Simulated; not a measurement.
# NaBa2ReO6, a composed functional: a self-consistent calculation at fixed positions

Program: an electronic-structure code (development build), plane waves with its own PAW datasets. The cell is strained, with displaced atoms. It was generated, and needn't be a real material.

## Input

Lengths are in Å, energies in eV and positions fractional. Keys for the starting density, mixing and convergence are left out.

```yaml
crystal:
  lattice:
    - [0.045906, 4.27191, 3.982161]
    - [4.08877, 0.005602, 4.022464]
    - [4.088977, 4.31242, 0.005396]
  atoms:
    - { symbol: Na, position: [0.505506, 0.488213, 0.513712] }
    - { symbol: Ba, position: [0.238519, 0.261793, 0.251989] }
    - { symbol: Ba, position: [0.740331, 0.75156, 0.743496] }
    - { symbol: Re, position: [0.0037, 0.005729, 0.993942] }
    - { symbol: O, position: [0.774538, 0.216668, 0.226551] }
    - { symbol: O, position: [0.231785, 0.772554, 0.222239] }
    - { symbol: O, position: [0.23051, 0.774533, 0.758624] }
    - { symbol: O, position: [0.760354, 0.239675, 0.773473] }
    - { symbol: O, position: [0.191954, 0.241609, 0.778447] }
    - { symbol: O, position: [0.778176, 0.764882, 0.230435] }
kpoints:
  mp_grid: { grid: [4, 4, 4], shift: [0.0, 0.5, 0.5] }
magnetization:
  spin_polarized: false
scf:
  occupations: { method: fermi_dirac }
  lower_state_search: "off"
hamiltonian:
  pseudopotentials: { kind: paw }
  xc: { exchange: { b88: 0.47, slater: 0.53 }, correlation: pbe }
basis:
  ecutwfc: 420
```

## Result

- Free energy: -27197.7748 eV per cell, -2719.7775 eV per atom (its zero depends on the PAW datasets)
- Energy extrapolated to zero smearing: -27197.7748 eV per cell
- Valence electrons: 80
- k-points at the start of the run: 32
- Spin: not polarised

Electrons near each atom are the smooth valence density's integral over a sphere (radii in Å: Na 1.40, Ba 1.40, Re 1.40, O 0.95). The spheres may overlap, only waves up to 11 Å⁻¹ are summed, and the values aren't ionic charges.

| Atom | Electrons |
|---|---|
| Na 1 | 8.75 |
| Ba 2 | 7.35 |
| Ba 3 | 7.36 |
| Re 4 | 15.46 |
| O 5 | 5.75 |
| O 6 | 5.64 |
| O 7 | 5.68 |
| O 8 | 5.65 |
| O 9 | 5.85 |
| O 10 | 5.70 |

Long-wave Fourier components of the smooth valence density, as its integral over the cell times exp(-iG·r), in electrons:

| h k l | d, Å | Re | Im |
|---|---|---|---|
| 1 1 1 | 4.771 | 9.32 | 0.46 |
| 0 1 0 | 4.764 | 6.90 | -0.87 |
| 0 0 1 | 4.760 | 7.56 | 1.08 |
| 1 0 0 | 4.700 | 8.76 | 0.35 |
| 1 0 1 | 4.289 | 17.6 | -1.04 |
| 0 1 1 | 4.066 | 17.9 | -1.28 |
| 1 1 0 | 3.999 | 18.1 | -1.30 |
| 1 1 2 | 2.967 | 12.9 | -1.27 |
| 0 1 -1 | 2.938 | 12.5 | 0.33 |
| 1 -1 0 | 2.934 | 12.4 | 0.90 |
| 2 1 1 | 2.913 | 13.1 | -1.14 |
| 1 2 1 | 2.868 | 12.5 | -1.55 |
| 1 0 -1 | 2.835 | 12.5 | -0.14 |
| 1 0 2 | 2.567 | -1.70 | 1.50 |

This state isn't known to be the ground state.
